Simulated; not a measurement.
# V2F6K2, r2SCAN: a self-consistent calculation at fixed positions

Program: an electronic-structure code (development build), plane waves with its own PAW datasets. The cell is a slab in vacuum. It was generated, and needn't be a real material.

## Input

Lengths are in Å, energies in eV and positions fractional. Keys for the starting density, mixing and convergence are left out.

```yaml
crystal:
  lattice:
    - [4.099908, 0.0, 0.0]
    - [0.045385, 4.081252, 0.0]
    - [0.0, 0.0, 17.264282]
  atoms:
    - { symbol: V, position: [0.496057, 0.508897, 0.049508], spin: 2.0 }
    - { symbol: V, position: [0.495921, 0.496783, 0.291113], spin: -2.0 }
    - { symbol: F, position: [0.505365, 0.501731, 0.168493] }
    - { symbol: F, position: [0.486934, 0.484151, 0.399116] }
    - { symbol: F, position: [0.009951, 0.488009, 0.051998] }
    - { symbol: F, position: [0.985406, 0.509706, 0.290536] }
    - { symbol: F, position: [0.493623, 0.979928, 0.055759] }
    - { symbol: F, position: [0.517608, 0.000749, 0.292211] }
    - { symbol: K, position: [0.961639, 0.990491, 0.177423] }
    - { symbol: K, position: [0.002223, 0.02076, 0.410436] }
kpoints:
  mp_grid: { grid: [5, 5, 1], shift: [0.0, 0.5, 0.0] }
magnetization:
  spin_polarized: true
scf:
  occupations: { method: fermi_dirac }
hamiltonian:
  pseudopotentials: { kind: paw }
  xc: r2scan
basis:
  ecutwfc: 500
```

## Result

- Free energy: -13789.4019 eV per cell, -1378.9402 eV per atom (its zero depends on the PAW datasets)
- Energy extrapolated to zero smearing: -13789.3743 eV per cell
- Valence electrons: 86
- k-points at the start of the run: 13
- Spin: collinear
- Total spin moment of the cell: about 0.0 μB

Electrons near each atom are the smooth valence density's integral over a sphere (radii in Å: V 1.40, F 0.96, K 1.40). The spheres may overlap, only waves up to 11 Å⁻¹ are summed, and the values aren't ionic charges. The spin moments are the program's own, from other spheres that don't overlap.

| Atom | Electrons | Spin moment, μB |
|---|---|---|
| V 1 | 12.28 | 2.11 |
| V 2 | 12.66 | -2.01 |
| F 3 | 6.76 | 0.00 |
| F 4 | 6.78 | -0.03 |
| F 5 | 6.76 | 0.03 |
| F 6 | 6.78 | -0.03 |
| F 7 | 6.77 | 0.04 |
| F 8 | 6.78 | -0.03 |
| K 9 | 7.84 | 0.00 |
| K 10 | 7.81 | 0.00 |

Long-wave Fourier components of the smooth valence density, as its integral over the cell times exp(-iG·r), in electrons:

| h k l | d, Å | Re | Im |
|---|---|---|---|
| 0 0 1 | 17.264 | 12.7 | -57.1 |
| 0 0 2 | 8.632 | -4.96 | -1.31 |
| 0 0 3 | 5.755 | 20.1 | -14.9 |
| 0 0 4 | 4.316 | 3.65 | -21.0 |
| 1 0 0 | 4.100 | -19.8 | 1.25 |
| 0 1 0 | 4.081 | -19.7 | 0.00 |
| 1 0 1 | 3.989 | -5.29 | 13.1 |
| 1 0 -1 | 3.989 | -9.00 | -12.8 |
| 0 1 1 | 3.972 | -7.23 | 14.7 |
| 0 1 -1 | 3.972 | -7.30 | -10.4 |
| 1 0 2 | 3.703 | 1.89 | -1.55 |
| 1 0 -2 | 3.703 | 0.23 | -3.82 |
| 0 1 2 | 3.690 | 2.78 | 0.49 |
| 0 1 -2 | 3.690 | -1.38 | -1.02 |

This state isn't known to be the ground state.
